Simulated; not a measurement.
# BaTiO3, BLYP: a self-consistent calculation at fixed positions

Program: an electronic-structure code (development build), plane waves with its own PAW datasets. The cell is strained, with displaced atoms. It was generated, and needn't be a real material.

## Input

Lengths are in Å, energies in eV and positions fractional. Keys for the starting density, mixing and convergence are left out.

```yaml
crystal:
  lattice:
    - [3.97803, -0.044939, 0.045027]
    - [-0.044939, 4.027041, -0.033194]
    - [0.04529, -0.033389, 4.017383]
  atoms:
    - { symbol: Ba, position: [0.967164, 0.027015, 0.021793] }
    - { symbol: Ti, position: [0.478278, 0.500096, 0.415381] }
    - { symbol: O, position: [0.494294, 0.544724, 0.948315] }
    - { symbol: O, position: [0.511938, 0.926645, 0.510713] }
    - { symbol: O, position: [0.991997, 0.485227, 0.488717] }
kpoints:
  mp_grid: { grid: [5, 5, 5], shift: [0.5, 0.5, 0.5] }
magnetization:
  spin_polarized: false
scf:
  occupations: { method: fermi_dirac }
  lower_state_search: "off"
hamiltonian:
  pseudopotentials: { kind: paw }
  xc: blyp
basis:
  ecutwfc: 420
```

## Result

- Free energy: -10189.3864 eV per cell, -2037.8773 eV per atom (its zero depends on the PAW datasets)
- Energy extrapolated to zero smearing: -10189.3864 eV per cell
- Valence electrons: 40
- k-points at the start of the run: 63
- Spin: not polarised

Electrons near each atom are the smooth valence density's integral over a sphere (radii in Å: Ba 1.40, Ti 1.40, O 0.95). The spheres may overlap, only waves up to 11 Å⁻¹ are summed, and the values aren't ionic charges.

| Atom | Electrons |
|---|---|
| Ba 1 | 7.47 |
| Ti 2 | 12.08 |
| O 3 | 5.72 |
| O 4 | 5.76 |
| O 5 | 5.73 |

Long-wave Fourier components of the smooth valence density, as its integral over the cell times exp(-iG·r), in electrons:

| h k l | d, Å | Re | Im |
|---|---|---|---|
| 0 1 0 | 4.026 | -9.01 | 2.43 |
| 0 0 1 | 4.016 | -7.66 | -3.48 |
| 1 0 0 | 3.977 | -8.54 | 0.36 |
| 0 1 -1 | 2.867 | 6.08 | -3.30 |
| 1 -1 0 | 2.861 | 5.80 | 5.98 |
| 1 0 1 | 2.858 | 4.41 | 1.83 |
| 0 1 1 | 2.821 | 4.75 | 1.39 |
| 1 1 0 | 2.798 | 5.65 | -2.30 |
| 1 0 -1 | 2.795 | 4.92 | -0.34 |
| 1 -1 1 | 2.361 | 7.19 | -3.00 |
| 1 1 1 | 2.301 | 7.95 | -1.48 |
| 1 -1 -1 | 2.300 | 6.79 | 0.94 |
| 1 1 -1 | 2.291 | 6.47 | 2.41 |
| 0 2 0 | 2.013 | 13.3 | 1.12 |

This state isn't known to be the ground state.
